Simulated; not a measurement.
# Zn2Ni2Cu4, a composed functional: a self-consistent calculation at fixed positions

Program: an electronic-structure code (development build), plane waves with its own PAW datasets. The cell is a crystal's, with a point defect. It was generated, and needn't be a real material.

## Input

Lengths are in Å, energies in eV and positions fractional. Keys for the starting density, mixing and convergence are left out.

```yaml
crystal:
  lattice:
    - [3.670226, 0.028574, -3.645235]
    - [0.021944, 3.704033, -0.00663]
    - [3.727884, 0.015315, 3.702894]
  atoms:
    - { symbol: Zn, position: [0.242183, 0.510423, 0.265397] }
    - { symbol: Zn, position: [0.76383, 0.505647, 0.733757] }
    - { symbol: Ni, position: [0.010378, 0.997135, 0.022842] }
    - { symbol: Cu, position: [0.50223, 0.981006, 0.494178] }
    - { symbol: Cu, position: [0.253507, 0.475343, 0.739954] }
    - { symbol: Cu, position: [0.744027, 0.500298, 0.246184] }
    - { symbol: Cu, position: [0.001965, 0.015891, 0.526158] }
    - { symbol: Ni, position: [0.499726, 0.994921, 0.003831] }
kpoints:
  mp_grid: { grid: [4, 5, 4], shift: [0.0, 0.0, 0.5] }
magnetization:
  spin_polarized: false
scf:
  occupations: { method: fermi_dirac, width: 0.079 }
  lower_state_search: "off"
hamiltonian:
  pseudopotentials: { kind: paw }
  xc: { exchange: pbe, correlation: vwn5 }
basis:
  ecutwfc: 420
```

## Result

- Free energy: -45075.7415 eV per cell, -5634.4677 eV per atom (its zero depends on the PAW datasets)
- Energy extrapolated to zero smearing: -45075.7113 eV per cell
- Valence electrons: 136
- k-points at the start of the run: 40
- Spin: not polarised

Electrons near each atom are the smooth valence density's integral over a sphere (radii in Å: Zn 1.40, Ni 1.38, Cu 1.40). The spheres may overlap, only waves up to 11 Å⁻¹ are summed, and the values aren't ionic charges.

| Atom | Electrons |
|---|---|
| Zn 1 | 11.54 |
| Zn 2 | 11.50 |
| Ni 3 | 17.65 |
| Cu 4 | 18.73 |
| Cu 5 | 18.74 |
| Cu 6 | 18.72 |
| Cu 7 | 18.78 |
| Ni 8 | 17.61 |

Long-wave Fourier components of the smooth valence density, as the integral over the cell of the density times exp(-iG·r), in electrons:

| h k l | d, Å | Re | Im |
|---|---|---|---|
| 0 0 1 | 5.254 | -4.57 | -0.57 |
| 1 0 0 | 5.173 | 0.36 | -1.10 |
| 0 1 0 | 3.704 | 11.1 | -0.41 |
| 1 0 1 | 3.699 | 12.9 | 2.32 |
| 1 0 -1 | 3.674 | -13.0 | -1.69 |
| 0 1 1 | 3.035 | 3.53 | 0.20 |
| 1 1 0 | 3.027 | -2.35 | -4.37 |
| 0 1 -1 | 3.019 | -2.27 | 0.69 |
| 1 -1 0 | 2.996 | 1.78 | 2.25 |
| 1 1 1 | 2.633 | -11.3 | -1.40 |
| 0 0 2 | 2.627 | 8.93 | -10.1 |
| 1 1 -1 | 2.613 | 11.8 | 2.94 |
| 1 -1 -1 | 2.603 | 11.7 | -8.34 |
| 1 -1 1 | 2.602 | -11.9 | -1.23 |

This state isn't known to be the ground state. Spin polarisation was switched off, and a magnetic state may lie much lower.
